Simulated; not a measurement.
# Cs2Cl2Br6, r2SCAN0: a self-consistent calculation at fixed positions

Program: an electronic-structure code (development build), plane waves with its own PAW datasets. The cell is a known structure type with other elements put in, at an estimated volume. It was generated, and needn't be a real material.

## Input

Lengths are in Å, energies in eV and positions fractional. Keys for the starting density, mixing and convergence are left out.

```yaml
crystal:
  lattice:
    - [3.835262, 6.642869, 0.0]
    - [-3.835262, 6.642869, 0.0]
    - [0.0, 0.0, 6.579568]
  atoms:
    - { symbol: Cs, position: [0.3333, 0.3334, 0.75] }
    - { symbol: Cs, position: [0.6666, 0.6667, 0.25] }
    - { symbol: Cl, position: [0.0, 0.0, 0.0014] }
    - { symbol: Cl, position: [0.0, 0.0, 0.5014] }
    - { symbol: Br, position: [0.1572, 0.6856, 0.2772] }
    - { symbol: Br, position: [0.3144, 0.8428, 0.7772] }
    - { symbol: Br, position: [0.1572, 0.1572, 0.2772] }
    - { symbol: Br, position: [0.8428, 0.3144, 0.7772] }
    - { symbol: Br, position: [0.6856, 0.1572, 0.2772] }
    - { symbol: Br, position: [0.8428, 0.8428, 0.7772] }
kpoints:
  mp_grid: { grid: [2, 2, 2], shift: [0, 0, 0] }
magnetization:
  spin_polarized: false
scf:
  occupations: { method: fermi_dirac, width: 0.0153 }
hamiltonian:
  pseudopotentials: { kind: paw }
  xc: r2scan0
basis:
  ecutwfc: 500
```

## Result

The hybrid ran on the mesh above. Its free energy and density were then corrected to a 3×3×3 mesh, by adding the change that an r2SCAN run showed between the two meshes.

- Free energy: -30293.2208 eV per cell, -3029.3221 eV per atom (its zero depends on the PAW datasets)
- Valence electrons: 74
- k-points at the start of the run: 6
- Spin: not polarised

Electrons near each atom are the smooth valence density's integral over a sphere (radii in Å: Cs 1.40, Cl 1.28, Br 1.40). The spheres may overlap, only waves up to 11 Å⁻¹ are summed, and the values aren't ionic charges.

| Atom | Electrons |
|---|---|
| Cs 1 | 6.67 |
| Cs 2 | 6.67 |
| Cl 3 | 6.10 |
| Cl 4 | 6.10 |
| Br 5 | 5.98 |
| Br 6 | 5.98 |
| Br 7 | 5.98 |
| Br 8 | 5.98 |
| Br 9 | 5.98 |
| Br 10 | 5.98 |

Long-wave Fourier components of the smooth valence density, as its integral over the cell times exp(-iG·r), in electrons:

| h k l | d, Å | Re | Im |
|---|---|---|---|
| 1 1 0 | 6.643 | 13.3 | 0.00 |
| 0 1 0 | 6.643 | 13.3 | 0.00 |
| 1 0 0 | 6.643 | 13.3 | 0.00 |
| 1 1 1 | 4.675 | -2.22 | -1.27 |
| 1 1 -1 | 4.675 | 2.22 | -1.27 |
| 0 1 1 | 4.675 | 2.22 | 1.27 |
| 0 1 -1 | 4.675 | -2.22 | 1.27 |
| 1 0 1 | 4.675 | 2.22 | 1.27 |
| 1 0 -1 | 4.675 | -2.22 | 1.27 |
| 1 2 0 | 3.835 | 9.59 | 0.00 |
| 2 1 0 | 3.835 | 9.59 | 0.00 |
| 1 -1 0 | 3.835 | 9.59 | 0.01 |
| 2 2 0 | 3.321 | -5.92 | 0.00 |
| 0 2 0 | 3.321 | -5.92 | 0.00 |

This state isn't known to be the ground state.
